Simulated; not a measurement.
# Ga4C2, PBEsol: a self-consistent calculation at fixed positions

Program: an electronic-structure code (development build), plane waves with its own PAW datasets. The cell is a known structure type with other elements put in, at an estimated volume. It was generated, and needn't be a real material.

## Input

Lengths are in Å, energies in eV and positions fractional. Keys for the starting density, mixing and convergence are left out.

```yaml
crystal:
  lattice:
    - [3.326248, 0.0, 0.0]
    - [0.0, 5.105513, 0.0]
    - [0.0, 0.0, 5.018479]
  atoms:
    - { symbol: Ga, position: [0.0, 0.347, 0.258] }
    - { symbol: Ga, position: [0.5, 0.153, 0.758] }
    - { symbol: Ga, position: [0.0, 0.653, 0.742] }
    - { symbol: Ga, position: [0.5, 0.847, 0.242] }
    - { symbol: C, position: [0.0, 0.0, 0.0] }
    - { symbol: C, position: [0.5, 0.5, 0.5] }
kpoints:
  mp_grid: { grid: [5, 4, 4], shift: [0.0, 0.5, 0.5] }
magnetization:
  spin_polarized: false
scf:
  occupations: { method: fermi_dirac, width: 0.0568 }
  lower_state_search: "off"
hamiltonian:
  pseudopotentials: { kind: paw }
  xc: pbesol
basis:
  ecutwfc: 420
```

## Result

- Free energy: -15461.1602 eV per cell, -2576.8600 eV per atom (its zero depends on the PAW datasets)
- Energy extrapolated to zero smearing: -15461.1396 eV per cell
- Valence electrons: 60
- k-points at the start of the run: 12
- Spin: not polarised

Electrons near each atom are the smooth valence density's integral over a sphere (radii in Å: Ga 1.40, C 1.06). The spheres may overlap, only waves up to 11 Å⁻¹ are summed, and the values aren't ionic charges.

| Atom | Electrons |
|---|---|
| Ga 1 | 12.13 |
| Ga 2 | 12.13 |
| Ga 3 | 12.13 |
| Ga 4 | 12.13 |
| C 5 | 3.67 |
| C 6 | 3.67 |

Long-wave Fourier components of the smooth valence density, as its integral over the cell times exp(-iG·r), in electrons:

| h k l | d, Å | Re | Im |
|---|---|---|---|
| 0 1 1 | 3.579 | 6.61 | 0.00 |
| 0 1 -1 | 3.579 | 6.61 | 0.00 |
| 1 1 0 | 2.787 | -15.6 | 0.00 |
| 1 -1 0 | 2.787 | -15.6 | 0.00 |
| 1 0 1 | 2.772 | 2.67 | 0.00 |
| 1 0 -1 | 2.772 | 2.67 | 0.00 |
| 0 2 0 | 2.553 | -7.36 | 0.00 |
| 0 0 2 | 2.509 | -28.6 | 0.00 |
| 1 1 1 | 2.437 | -26.2 | 0.00 |
| 1 1 -1 | 2.437 | 26.2 | 0.00 |
| 1 -1 1 | 2.437 | 26.2 | 0.00 |
| 1 -1 -1 | 2.437 | -26.2 | 0.00 |
| 0 2 1 | 2.275 | 28.7 | 0.00 |
| 0 2 -1 | 2.275 | -28.7 | 0.00 |

This state isn't known to be the ground state.
